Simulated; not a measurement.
# Bi2Ge2S, r2SCAN: a self-consistent calculation at fixed positions

Program: an electronic-structure code (development build), plane waves with its own PAW datasets. The cell is a known structure type with other elements put in, at an estimated volume. It was generated, and needn't be a real material.

## Input

Lengths are in Å, energies in eV and positions fractional. Keys for the starting density, mixing and convergence are left out.

```yaml
crystal:
  lattice:
    - [0.0, -2.039314, 3.427425]
    - [0.834985, -1.860539, -3.427425]
    - [9.524724, 0.0, 0.0]
  atoms:
    - { symbol: Bi, position: [0.608, 0.216, 0.176] }
    - { symbol: Bi, position: [0.392, 0.784, 0.824] }
    - { symbol: Ge, position: [0.212, 0.424, 0.364] }
    - { symbol: Ge, position: [0.788, 0.576, 0.636] }
    - { symbol: S, position: [0.0, 0.0, 0.0] }
kpoints:
  mp_grid: { grid: [5, 5, 2], shift: [0.0, 0.5, 0.0] }
magnetization:
  spin_polarized: false
scf:
  occupations: { method: fermi_dirac }
  lower_state_search: "off"
hamiltonian:
  pseudopotentials: { kind: paw }
  xc: r2scan
basis:
  ecutwfc: 500
```

## Result

- Free energy: -34331.4762 eV per cell, -6866.2952 eV per atom (its zero depends on the PAW datasets)
- Energy extrapolated to zero smearing: -34331.4234 eV per cell
- Valence electrons: 64
- k-points at the start of the run: 18
- Spin: not polarised

Electrons near each atom are the smooth valence density's integral over a sphere (radii in Å: Bi 1.40, Ge 1.40, S 1.32). The spheres may overlap, only waves up to 11 Å⁻¹ are summed, and the values aren't ionic charges.

| Atom | Electrons |
|---|---|
| Bi 1 | 12.82 |
| Bi 2 | 12.82 |
| Ge 3 | 12.59 |
| Ge 4 | 12.59 |
| S 5 | 5.31 |

Long-wave Fourier components of the smooth valence density, as its integral over the cell times exp(-iG·r), in electrons:

| h k l | d, Å | Re | Im |
|---|---|---|---|
| 0 0 1 | 9.242 | 0.34 | 0.00 |
| 0 0 2 | 4.621 | -12.2 | 0.00 |
| 1 -1 0 | 3.427 | -5.89 | 0.00 |
| 0 1 1 | 3.427 | -5.87 | 0.00 |
| 1 0 0 | 3.427 | -5.89 | 0.00 |
| 1 -1 -1 | 3.352 | -11.3 | 0.00 |
| 0 1 0 | 3.352 | -11.3 | 0.00 |
| 1 0 1 | 3.352 | -11.3 | 0.00 |
| 1 -1 1 | 3.091 | -0.71 | 0.00 |
| 0 1 2 | 3.091 | -0.76 | 0.00 |
| 1 0 -1 | 3.091 | -0.71 | 0.00 |
| 0 0 3 | 3.081 | 3.14 | 0.00 |
| 0 1 -1 | 2.932 | 35.0 | 0.00 |
| 1 -1 -2 | 2.932 | 35.0 | 0.00 |

This state isn't known to be the ground state.
